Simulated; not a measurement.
# Fe2F4SrRh, PBE +U: a self-consistent calculation at fixed positions

Program: an electronic-structure code (development build), plane waves with its own PAW datasets. The cell is a stack of two films. It was generated, and needn't be a real material.

## Input

Lengths are in Å, energies in eV and positions fractional. Keys for the starting density, mixing and convergence are left out.

```yaml
crystal:
  lattice:
    - [4.153944, -0.056894, -0.029535]
    - [-0.047426, 3.416051, 0.055605]
    - [-0.060387, 0.136386, 8.524731]
  atoms:
    - { symbol: Fe, position: [0.530691, 0.663088, 0.532274] }
    - { symbol: Fe, position: [0.018343, 0.163624, 0.236785] }
    - { symbol: F, position: [0.821059, 0.675727, 0.115335] }
    - { symbol: F, position: [0.326646, 0.161397, 0.052934] }
    - { symbol: F, position: [0.220851, 0.662423, 0.354592] }
    - { symbol: F, position: [0.73193, 0.174127, 0.413044] }
    - { symbol: Sr, position: [0.860083, 0.760451, 0.895137] }
    - { symbol: Rh, position: [0.366948, 0.252037, 0.699183] }
kpoints:
  mp_grid: { grid: [4, 5, 2], shift: [0.0, 0.0, 0.5] }
magnetization:
  spin_polarized: true
scf:
  occupations: { method: fermi_dirac, width: 0.0371 }
hamiltonian:
  pseudopotentials: { kind: paw }
  xc: pbe
  hubbard:
    projectors: all-electron-ortho-atomic
    sites: [{ species: Fe, l: d, u_eff: 2.46 }]
basis:
  ecutwfc: 420
```

## Result

- Free energy: -22138.9227 eV per cell, -2767.3653 eV per atom (its zero depends on the PAW datasets)
- Energy extrapolated to zero smearing: -22138.9188 eV per cell
- Valence electrons: 87
- k-points at the start of the run: 20
- Spin: collinear
- Total spin moment of the cell: about 0.9 μB

Electrons near each atom are the smooth valence density's integral over a sphere (radii in Å: Fe 1.40, F 0.96, Sr 1.40, Rh 1.40). The spheres may overlap, only waves up to 11 Å⁻¹ are summed, and the values aren't ionic charges. The spin moments are the program's own, from other spheres that don't overlap.

| Atom | Electrons | Spin moment, μB |
|---|---|---|
| Fe 1 | 15.76 | 3.33 |
| Fe 2 | 15.35 | -3.32 |
| F 3 | 6.83 | -0.04 |
| F 4 | 6.68 | -0.04 |
| F 5 | 6.74 | 0.00 |
| F 6 | 6.74 | -0.01 |
| Sr 7 | 8.46 | 0.01 |
| Rh 8 | 16.42 | 0.70 |

Long-wave Fourier components of the smooth valence density, as its integral over the cell times exp(-iG·r), in electrons:

| h k l | d, Å | Re | Im |
|---|---|---|---|
| 0 0 1 | 8.521 | -10.1 | -7.03 |
| 0 0 2 | 4.260 | -3.18 | -7.83 |
| 1 0 0 | 4.152 | -4.63 | -3.86 |
| 1 0 -1 | 3.753 | 13.5 | 23.6 |
| 1 0 1 | 3.713 | 22.1 | -20.3 |
| 0 1 0 | 3.414 | 0.21 | -6.46 |
| 0 1 1 | 3.204 | 5.91 | -7.92 |
| 0 1 -1 | 3.135 | 8.50 | 3.04 |
| 1 0 -2 | 2.994 | -11.6 | 1.56 |
| 1 0 2 | 2.954 | -21.9 | 20.2 |
| 0 0 3 | 2.840 | 0.26 | -1.30 |
| 0 1 2 | 2.707 | -12.6 | 21.8 |
| 1 -1 0 | 2.673 | 20.3 | 2.59 |
| 0 1 -2 | 2.623 | -0.77 | 17.8 |

This state isn't known to be the ground state.
